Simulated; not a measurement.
# I6Si2, BLYP: a self-consistent calculation at fixed positions

Program: an electronic-structure code (development build), plane waves with its own PAW datasets. The cell is strained, with displaced atoms. It was generated, and needn't be a real material.

## Input

Lengths are in Å, energies in eV and positions fractional. Keys for the starting density, mixing and convergence are left out.

```yaml
crystal:
  lattice:
    - [7.242884, 0.006999, 0.053488]
    - [-3.615381, 6.321617, -0.049859]
    - [-3.563981, 2.077208, 7.487782]
  atoms:
    - { symbol: I, position: [0.407383, 0.258085, 0.250144] }
    - { symbol: I, position: [0.771764, 0.917298, 0.258519] }
    - { symbol: I, position: [0.088284, 0.593156, 0.269517] }
    - { symbol: I, position: [0.581835, 0.776237, 0.748113] }
    - { symbol: I, position: [0.235488, 0.090636, 0.744067] }
    - { symbol: I, position: [0.902618, 0.405194, 0.732542] }
    - { symbol: Si, position: [0.053811, 0.946485, 0.175027] }
    - { symbol: Si, position: [0.939887, 0.036941, 0.838413] }
kpoints:
  mp_grid: { grid: [3, 3, 3], shift: [0.0, 0.0, 0.0] }
magnetization:
  spin_polarized: false
scf:
  occupations: { method: fermi_dirac }
  lower_state_search: "off"
hamiltonian:
  pseudopotentials: { kind: paw }
  xc: blyp
basis:
  ecutwfc: 420
```

## Result

- Free energy: -46465.5771 eV per cell, -5808.1971 eV per atom (its zero depends on the PAW datasets)
- Energy extrapolated to zero smearing: -46465.5771 eV per cell
- Valence electrons: 110
- k-points at the start of the run: 14
- Spin: not polarised

Electrons near each atom are the smooth valence density's integral over a sphere (radii in Å: I 1.40, Si 1.40). The spheres may overlap, only waves up to 11 Å⁻¹ are summed, and the values aren't ionic charges.

| Atom | Electrons |
|---|---|
| I 1 | 15.10 |
| I 2 | 15.19 |
| I 3 | 15.11 |
| I 4 | 15.16 |
| I 5 | 15.15 |
| I 6 | 15.09 |
| Si 7 | 3.52 |
| Si 8 | 3.48 |

Long-wave Fourier components of the smooth valence density, as its integral over the cell times exp(-iG·r), in electrons:

| h k l | d, Å | Re | Im |
|---|---|---|---|
| 0 0 1 | 7.521 | -2.00 | -0.07 |
| 0 1 0 | 6.102 | 7.70 | -0.71 |
| 1 0 0 | 6.074 | 8.06 | -0.12 |
| 1 -1 -1 | 6.024 | 10.3 | 3.44 |
| 1 -1 0 | 5.526 | 6.36 | 1.11 |
| 0 1 1 | 5.500 | 7.56 | 2.46 |
| 1 0 -1 | 5.473 | 3.40 | 1.49 |
| 0 1 -1 | 4.225 | 0.32 | -2.65 |
| 1 0 1 | 4.219 | -3.81 | -1.67 |
| 1 -1 -2 | 4.163 | -0.78 | -0.90 |
| 0 0 2 | 3.761 | -72.3 | 0.56 |
| 1 -1 1 | 3.694 | -0.50 | -3.11 |
| 0 1 2 | 3.661 | -6.95 | 0.86 |
| 1 0 -2 | 3.651 | -3.29 | -0.48 |

This state isn't known to be the ground state.
